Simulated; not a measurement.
# H4F8, r2SCAN: a self-consistent calculation at fixed positions

Program: an electronic-structure code (development build), plane waves with its own PAW datasets. The cell is a known structure type with other elements put in, then strained and with its atoms displaced. It was generated, and needn't be a real material.

## Input

Lengths are in Å, energies in eV and positions fractional. Keys for the starting density, mixing and convergence are left out.

```yaml
crystal:
  lattice:
    - [4.706364, 0.007214, -0.001724]
    - [0.007214, 4.709807, 0.000447]
    - [-0.001724, 0.000447, 4.699456]
  atoms:
    - { symbol: H, position: [0.015034, 0.988898, 0.995408] }
    - { symbol: H, position: [0.523832, 0.988029, 0.494003] }
    - { symbol: H, position: [0.514995, 0.528094, 0.99491] }
    - { symbol: H, position: [0.012712, 0.486691, 0.4952] }
    - { symbol: F, position: [0.433433, 0.400311, 0.40811] }
    - { symbol: F, position: [0.129545, 0.592527, 0.925092] }
    - { symbol: F, position: [0.890015, 0.137474, 0.612818] }
    - { symbol: F, position: [0.575532, 0.889486, 0.1131] }
    - { symbol: F, position: [0.535133, 0.60455, 0.590569] }
    - { symbol: F, position: [0.857116, 0.37482, 0.060536] }
    - { symbol: F, position: [0.083079, 0.86295, 0.363821] }
    - { symbol: F, position: [0.392071, 0.099878, 0.919259] }
kpoints:
  mp_grid: { grid: [4, 4, 4], shift: [0.0, 0.0, 0.5] }
magnetization:
  spin_polarized: false
scf:
  occupations: { method: fermi_dirac, width: 0.0126 }
  lower_state_search: "off"
hamiltonian:
  pseudopotentials: { kind: paw }
  xc: r2scan
basis:
  ecutwfc: 500
```

## Result

- Free energy: -6513.4202 eV per cell, -542.7850 eV per atom (its zero depends on the PAW datasets)
- Energy extrapolated to zero smearing: -6513.4156 eV per cell
- Valence electrons: 60
- k-points at the start of the run: 32
- Spin: not polarised

Electrons near each atom are the smooth valence density's integral over a sphere (radii in Å: H 0.66, F 0.96). The spheres may overlap, only waves up to 11 Å⁻¹ are summed, and the values aren't ionic charges.

| Atom | Electrons |
|---|---|
| H 1 | 0.24 |
| H 2 | 0.26 |
| H 3 | 0.29 |
| H 4 | 0.26 |
| F 5 | 6.68 |
| F 6 | 6.53 |
| F 7 | 6.54 |
| F 8 | 6.54 |
| F 9 | 6.69 |
| F 10 | 6.53 |
| F 11 | 6.55 |
| F 12 | 6.54 |

Long-wave Fourier components of the smooth valence density, as its integral over the cell times exp(-iG·r), in electrons:

| h k l | d, Å | Re | Im |
|---|---|---|---|
| 0 1 0 | 4.710 | -1.46 | -0.38 |
| 1 0 0 | 4.706 | -3.29 | -0.95 |
| 0 0 1 | 4.699 | 2.39 | -1.25 |
| 1 1 0 | 3.334 | 6.01 | -0.19 |
| 0 1 1 | 3.327 | 4.99 | -2.27 |
| 1 0 -1 | 3.327 | 0.67 | -1.32 |
| 0 1 -1 | 3.326 | -2.28 | 0.90 |
| 1 0 1 | 3.324 | 1.76 | -0.23 |
| 1 -1 0 | 3.324 | -3.37 | 1.80 |
| 1 1 -1 | 2.720 | -20.2 | -2.38 |
| 1 1 1 | 2.719 | -17.2 | -2.06 |
| 1 -1 -1 | 2.715 | -14.7 | -1.26 |
| 1 -1 1 | 2.713 | -22.9 | -2.46 |
| 0 2 0 | 2.355 | 5.95 | 0.46 |

This state isn't known to be the ground state.
